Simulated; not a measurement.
# Zr2Cl2Si2, PBE0: a self-consistent calculation at fixed positions

Program: an electronic-structure code (development build), plane waves with its own PAW datasets. The cell is a known structure type with other elements put in, then strained and with its atoms displaced. It was generated, and needn't be a real material.

## Input

Lengths are in Å, energies in eV and positions fractional. Keys for the starting density, mixing and convergence are left out.

```yaml
crystal:
  lattice:
    - [4.107047, 0.016739, -0.044194]
    - [0.016739, 4.085765, 0.034356]
    - [-0.099562, 0.077399, 9.470623]
  atoms:
    - { symbol: Zr, position: [0.926238, 0.464596, 0.247465] }
    - { symbol: Zr, position: [0.451628, 0.965192, 0.70545] }
    - { symbol: Cl, position: [0.979774, 0.471184, 0.620534] }
    - { symbol: Cl, position: [0.53122, 0.995754, 0.368107] }
    - { symbol: Si, position: [0.937608, 0.965538, 0.999929] }
    - { symbol: Si, position: [0.450169, 0.468575, 0.975038] }
kpoints:
  mp_grid: { grid: [3, 3, 1], shift: [0, 0, 0] }
magnetization:
  spin_polarized: false
scf:
  occupations: { method: fermi_dirac }
hamiltonian:
  pseudopotentials: { kind: paw }
  xc: pbe0
basis:
  ecutwfc: 420
```

## Result

The hybrid ran on the mesh above. Its free energy and density were then corrected to a 5×5×2 mesh, by adding the change that a PBE run showed between the two meshes.

- Free energy: -11805.1777 eV per cell, -1967.5296 eV per atom (its zero depends on the PAW datasets)
- Valence electrons: 46
- k-points at the start of the run: 5
- Spin: not polarised

Electrons near each atom are the smooth valence density's integral over a sphere (radii in Å: Zr 1.40, Cl 1.28, Si 1.40). The spheres may overlap, only waves up to 11 Å⁻¹ are summed, and the values aren't ionic charges.

| Atom | Electrons |
|---|---|
| Zr 1 | 9.66 |
| Zr 2 | 9.62 |
| Cl 3 | 6.19 |
| Cl 4 | 6.20 |
| Si 5 | 2.87 |
| Si 6 | 2.85 |

Long-wave Fourier components of the smooth valence density, as its integral over the cell times exp(-iG·r), in electrons:

| h k l | d, Å | Re | Im |
|---|---|---|---|
| 0 0 1 | 9.468 | -4.81 | -0.18 |
| 0 0 2 | 4.734 | -11.3 | -4.15 |
| 1 0 0 | 4.106 | -0.48 | 2.92 |
| 0 1 0 | 4.085 | 0.05 | -0.76 |
| 1 0 -1 | 3.797 | -4.03 | 6.85 |
| 0 1 1 | 3.774 | -4.33 | 7.35 |
| 1 0 1 | 3.738 | 7.47 | -7.22 |
| 0 1 -1 | 3.728 | 0.54 | -7.05 |
| 0 0 3 | 3.156 | 11.3 | 2.94 |
| 1 0 -2 | 3.135 | 1.14 | 3.82 |
| 0 1 2 | 3.119 | 0.34 | 4.36 |
| 1 0 2 | 3.070 | -0.93 | -5.82 |
| 0 1 -2 | 3.068 | 0.42 | -3.86 |
| 1 1 0 | 2.908 | -14.1 | -5.84 |

This state isn't known to be the ground state.
